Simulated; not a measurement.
# Ti2Gd2Si2, PBE +U: a self-consistent calculation at fixed positions

Program: an electronic-structure code (development build), plane waves with its own PAW datasets. The cell matches entry 1521559 of the Crystallography Open Database, at 0.978 times its volume per atom.

## Input

Lengths are in Å, energies in eV and positions fractional. Keys for the starting density, mixing and convergence are left out.

```yaml
crystal:
  lattice:
    - [4.01650079, 0.0, 0.0]
    - [0.0, 4.01650079, 0.0]
    - [0.0, 0.0, 7.58429709]
  atoms:
    - { symbol: Ti, position: [0.75, 0.25, 0.0], spin: 1.0 }
    - { symbol: Ti, position: [0.25, 0.75, 0.0], spin: 1.0 }
    - { symbol: Gd, position: [0.25, 0.25, 0.651], spin: 7.0 }
    - { symbol: Gd, position: [0.75, 0.75, 0.349], spin: 7.0 }
    - { symbol: Si, position: [0.25, 0.25, 0.244], spin: 0.0 }
    - { symbol: Si, position: [0.75, 0.75, 0.756], spin: 0.0 }
kpoints:
  mp_grid: { grid: [5, 5, 3], shift: [0.5, 0.5, 0.5] }
magnetization:
  spin_polarized: true
scf:
  occupations: { method: fermi_dirac, width: 0.1298 }
hamiltonian:
  pseudopotentials: { kind: paw }
  xc: pbe
  hubbard:
    projectors: all-electron-ortho-atomic
    sites:
      - { species: Gd, l: f, u_eff: 2.36 }
      - { species: Ti, l: d, u_eff: 5.1 }
basis:
  ecutwfc: 420
```

## Result

- Free energy: -24930.7314 eV per cell, -4155.1219 eV per atom (its zero depends on the PAW datasets)
- Energy extrapolated to zero smearing: -24930.6640 eV per cell
- Valence electrons: 68
- k-points at the start of the run: 38 (the crystal's symmetry wasn't imposed)
- Spin: collinear
- Total spin moment of the cell: about 19.6 μB

Electrons near each atom are the smooth valence density's integral over a sphere (radii in Å: Ti 1.40, Gd 1.40, Si 1.40). The spheres may overlap, only waves up to 11 Å⁻¹ are summed, and the values aren't ionic charges. The spin moments are the program's own, from other spheres that don't overlap.

| Atom | Electrons | Spin moment, μB |
|---|---|---|
| Ti 1 | 10.91 | 1.58 |
| Ti 2 | 10.91 | 1.58 |
| Gd 3 | 15.79 | 7.25 |
| Gd 4 | 15.79 | 7.25 |
| Si 5 | 3.53 | -0.13 |
| Si 6 | 3.53 | -0.13 |

Long-wave Fourier components of the smooth valence density, as its integral over the cell times exp(-iG·r), in electrons:

| h k l | d, Å | Re | Im |
|---|---|---|---|
| 0 0 1 | 7.584 | 3.16 | 0.00 |
| 0 0 2 | 3.792 | 5.19 | 0.00 |
| 0 1 1 | 3.550 | 15.8 | 0.00 |
| 0 1 -1 | 3.550 | -15.8 | 0.00 |
| 1 0 1 | 3.550 | 15.9 | 0.00 |
| 1 0 -1 | 3.550 | -15.8 | 0.00 |
| 1 1 0 | 2.840 | -7.63 | 0.00 |
| 1 -1 0 | 2.840 | 7.63 | 0.00 |
| 0 1 2 | 2.757 | -18.4 | 0.00 |
| 0 1 -2 | 2.757 | 18.4 | 0.00 |
| 1 0 2 | 2.757 | -18.4 | 0.00 |
| 1 0 -2 | 2.757 | 18.4 | 0.00 |
| 1 1 1 | 2.660 | 23.9 | 0.00 |
| 1 1 -1 | 2.660 | 23.9 | 0.00 |

This state isn't known to be the ground state.
